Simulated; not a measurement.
# Pr3Si3Mg3, a composed functional: a self-consistent calculation at fixed positions

Program: an electronic-structure code (development build), plane waves with its own PAW datasets. The cell is a known structure type with other elements put in, then strained and with its atoms displaced. It was generated, and needn't be a real material.

## Input

Lengths are in Å, energies in eV and positions fractional. Keys for the starting density, mixing and convergence are left out.

```yaml
crystal:
  lattice:
    - [3.720638, 6.586043, -0.033535]
    - [-3.691805, 6.569396, -0.055615]
    - [0.013377, -0.031183, 4.405267]
  atoms:
    - { symbol: Pr, position: [0.443616, 0.557059, 0.018306] }
    - { symbol: Pr, position: [0.566994, 0.006692, 0.00048] }
    - { symbol: Pr, position: [0.987336, 0.426266, 0.940154] }
    - { symbol: Si, position: [0.007066, 0.990712, 0.005508] }
    - { symbol: Si, position: [0.374911, 0.304816, 0.503265] }
    - { symbol: Si, position: [0.664062, 0.646794, 0.498241] }
    - { symbol: Mg, position: [0.78342, 0.221454, 0.497727] }
    - { symbol: Mg, position: [0.263985, 0.991289, 0.4908] }
    - { symbol: Mg, position: [0.044393, 0.725838, 0.527174] }
kpoints:
  mp_grid: { grid: [3, 3, 4], shift: [0.5, 0.0, 0.0] }
magnetization:
  spin_polarized: false
scf:
  occupations: { method: fermi_dirac }
  lower_state_search: "off"
hamiltonian:
  pseudopotentials: { kind: paw }
  xc: { exchange: { b88: 0.26, pbe: 0.74 }, correlation: pbe }
basis:
  ecutwfc: 420
```

## Result

- Free energy: -28508.4288 eV per cell, -3167.6032 eV per atom (its zero depends on the PAW datasets)
- Energy extrapolated to zero smearing: -28507.6853 eV per cell
- Valence electrons: 81
- k-points at the start of the run: 19
- Spin: not polarised

Electrons near each atom are the smooth valence density's integral over a sphere (radii in Å: Pr 1.40, Si 1.40, Mg 1.40). The spheres may overlap, only waves up to 11 Å⁻¹ are summed, and the values aren't ionic charges.

| Atom | Electrons |
|---|---|
| Pr 1 | 10.44 |
| Pr 2 | 10.44 |
| Pr 3 | 10.43 |
| Si 4 | 3.15 |
| Si 5 | 3.27 |
| Si 6 | 3.26 |
| Mg 7 | 9.02 |
| Mg 8 | 8.98 |
| Mg 9 | 8.94 |

Long-wave Fourier components of the smooth valence density, as its integral over the cell times exp(-iG·r), in electrons:

| h k l | d, Å | Re | Im |
|---|---|---|---|
| 1 1 0 | 6.577 | 2.55 | -1.18 |
| 1 0 0 | 6.470 | 0.00 | -0.83 |
| 0 1 0 | 6.445 | 0.63 | -1.20 |
| 0 0 1 | 4.405 | -2.24 | 2.90 |
| 2 1 0 | 3.781 | -5.42 | 2.63 |
| 1 2 0 | 3.767 | -10.3 | -2.38 |
| 1 -1 0 | 3.706 | -14.1 | -2.76 |
| 1 1 -1 | 3.684 | -9.81 | 3.29 |
| 0 1 -1 | 3.657 | -10.1 | 1.58 |
| 1 0 -1 | 3.644 | -10.4 | -1.76 |
| 1 0 1 | 3.639 | -11.3 | 7.45 |
| 1 1 1 | 3.637 | -10.7 | -2.86 |
| 0 1 1 | 3.616 | -9.83 | -3.10 |
| 2 2 0 | 3.289 | 5.29 | 2.28 |

This state isn't known to be the ground state.
